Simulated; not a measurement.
# O8Mg2Na4Ge2, r2SCAN: a self-consistent calculation at fixed positions

Program: an electronic-structure code (development build), plane waves with its own PAW datasets. The cell is a known structure type with other elements put in, at an estimated volume. It was generated, and needn't be a real material.

## Input

Lengths are in Å, energies in eV and positions fractional. Keys for the starting density, mixing and convergence are left out.

```yaml
crystal:
  lattice:
    - [6.980121, 0.0, 0.0]
    - [0.0, 5.456733, 0.0]
    - [0.002736, 0.0, 5.233847]
  atoms:
    - { symbol: O, position: [0.71678, 0.60026, 0.43548] }
    - { symbol: O, position: [0.21678, 0.39974, 0.93548] }
    - { symbol: O, position: [0.27791, 0.71452, 0.31204] }
    - { symbol: O, position: [0.77791, 0.28548, 0.81204] }
    - { symbol: Mg, position: [0.0, 0.18612, 0.0] }
    - { symbol: Mg, position: [0.5, 0.81388, 0.5] }
    - { symbol: O, position: [0.93827, 0.21182, 0.36245] }
    - { symbol: O, position: [0.43827, 0.78818, 0.86245] }
    - { symbol: O, position: [0.55832, 0.15553, 0.42645] }
    - { symbol: O, position: [0.05832, 0.84447, 0.92645] }
    - { symbol: Na, position: [0.49469, 0.18565, 0.98922] }
    - { symbol: Na, position: [0.99469, 0.81435, 0.48922] }
    - { symbol: Na, position: [0.7499, 0.6718, 0.98468] }
    - { symbol: Na, position: [0.2499, 0.3282, 0.48468] }
    - { symbol: Ge, position: [0.24768, 0.68748, 0.00561] }
    - { symbol: Ge, position: [0.74768, 0.31252, 0.50561] }
kpoints:
  mp_grid: { grid: [3, 4, 4], shift: [0.5, 0.5, 0.0] }
magnetization:
  spin_polarized: false
scf:
  occupations: { method: fermi_dirac, width: 0.1061 }
  lower_state_search: "off"
hamiltonian:
  pseudopotentials: { kind: paw }
  xc: r2scan
basis:
  ecutwfc: 500
```

## Result

- Free energy: -22973.4875 eV per cell, -1435.8430 eV per atom (its zero depends on the PAW datasets)
- Energy extrapolated to zero smearing: -22973.4875 eV per cell
- Valence electrons: 132
- k-points at the start of the run: 14
- Spin: not polarised

Electrons near each atom are the smooth valence density's integral over a sphere (radii in Å: O 0.95, Mg 1.40, Na 1.40, Ge 1.40). The spheres may overlap, only waves up to 11 Å⁻¹ are summed, and the values aren't ionic charges.

| Atom | Electrons |
|---|---|
| O 1 | 5.94 |
| O 2 | 5.94 |
| O 3 | 5.96 |
| O 4 | 5.96 |
| Mg 5 | 10.03 |
| Mg 6 | 10.03 |
| O 7 | 5.95 |
| O 8 | 5.95 |
| O 9 | 5.93 |
| O 10 | 5.93 |
| Na 11 | 8.49 |
| Na 12 | 8.49 |
| Na 13 | 8.41 |
| Na 14 | 8.41 |
| Ge 15 | 17.03 |
| Ge 16 | 17.03 |

Long-wave Fourier components of the smooth valence density, as its integral over the cell times exp(-iG·r), in electrons:

| h k l | d, Å | Re | Im |
|---|---|---|---|
| 0 1 0 | 5.457 | -6.33 | 0.00 |
| 1 1 0 | 4.299 | 18.2 | -5.31 |
| 1 -1 0 | 4.299 | -18.2 | 5.31 |
| 1 0 1 | 4.189 | 3.72 | -20.9 |
| 1 0 -1 | 4.186 | 9.77 | -17.8 |
| 0 1 1 | 3.777 | 0.65 | 9.38 |
| 0 1 -1 | 3.777 | -0.65 | 9.38 |
| 2 0 0 | 3.490 | -9.23 | 0.05 |
| 1 1 1 | 3.322 | 3.15 | 4.14 |
| 1 -1 1 | 3.322 | 3.15 | 4.14 |
| 1 1 -1 | 3.321 | 0.32 | 5.63 |
| 1 -1 -1 | 3.321 | 0.32 | 5.63 |
| 2 1 0 | 2.940 | 38.3 | 0.97 |
| 2 -1 0 | 2.940 | 38.3 | 0.97 |

This state isn't known to be the ground state.
